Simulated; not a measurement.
# Ag3La3Ge3, r2SCAN with spin-orbit coupling: a self-consistent calculation at fixed positions

Program: an electronic-structure code (development build), plane waves with its own PAW datasets. The cell is a known structure type with other elements put in, then strained and with its atoms displaced. It was generated, and needn't be a real material.

## Input

Lengths are in Å, energies in eV and positions fractional. Keys for the starting density, mixing and convergence are left out.

```yaml
crystal:
  lattice:
    - [7.392486, -0.033637, 0.054321]
    - [-3.725373, 6.473076, -0.013581]
    - [0.03144, 0.009075, 4.315093]
  atoms:
    - { symbol: Ag, position: [0.014223, 0.994475, 0.045702] }
    - { symbol: La, position: [0.565655, 0.986621, 0.984818] }
    - { symbol: La, position: [0.397556, 0.384968, 0.947177] }
    - { symbol: La, position: [0.993521, 0.572158, 0.044813] }
    - { symbol: Ge, position: [0.242878, 0.982003, 0.522144] }
    - { symbol: Ge, position: [0.739648, 0.738765, 0.501823] }
    - { symbol: Ge, position: [0.940822, 0.202023, 0.495071] }
    - { symbol: Ag, position: [0.292136, 0.658979, 0.599519] }
    - { symbol: Ag, position: [0.695468, 0.34614, 0.49304] }
kpoints:
  mp_grid: { grid: [3, 3, 4], shift: [0.5, 0.5, 0.5] }
magnetization:
  noncollinear: true
  spin_orbit: true
scf:
  occupations: { method: fermi_dirac }
hamiltonian:
  pseudopotentials: { kind: paw_fr }
  xc: r2scan
basis:
  ecutwfc: 500
```

## Result

- Free energy: -54443.9446 eV per cell, -6049.3272 eV per atom (its zero depends on the PAW datasets)
- Energy extrapolated to zero smearing: -54443.8668 eV per cell
- Valence electrons: 132
- k-points at the start of the run: 18
- Spin: spinor wavefunctions, with every site's spin moment under 0.01 μB

Electrons near each atom are the smooth valence density's integral over a sphere (radii in Å: Ag 1.40, La 1.40, Ge 1.40). The spheres may overlap, only waves up to 11 Å⁻¹ are summed, and the values aren't ionic charges.

| Atom | Electrons |
|---|---|
| Ag 1 | 18.20 |
| La 2 | 8.25 |
| La 3 | 8.24 |
| La 4 | 8.32 |
| Ge 5 | 12.94 |
| Ge 6 | 12.82 |
| Ge 7 | 12.91 |
| Ag 8 | 18.36 |
| Ag 9 | 18.34 |

Long-wave Fourier components of the smooth valence density, as the integral over the cell of the density times exp(-iG·r), in electrons:

| h k l | d, Å | Re | Im |
|---|---|---|---|
| 0 1 0 | 6.456 | 8.09 | 1.70 |
| 1 -1 0 | 6.440 | -0.07 | -4.05 |
| 1 0 0 | 6.390 | 12.4 | 1.34 |
| 0 0 1 | 4.315 | -28.8 | 6.37 |
| 1 -2 0 | 3.734 | 24.5 | -7.95 |
| 1 1 0 | 3.705 | 30.7 | -11.6 |
| 2 -1 0 | 3.696 | 18.7 | 10.4 |
| 1 -1 1 | 3.602 | 10.0 | -5.64 |
| 1 0 1 | 3.601 | 18.6 | -17.6 |
| 0 1 1 | 3.595 | 5.66 | -6.05 |
| 0 1 -1 | 3.580 | 18.1 | 6.47 |
| 1 -1 -1 | 3.567 | 22.3 | 7.53 |
| 1 0 -1 | 3.551 | -2.66 | 1.43 |
| 0 2 0 | 3.228 | 2.16 | -2.09 |

This state isn't known to be the ground state.
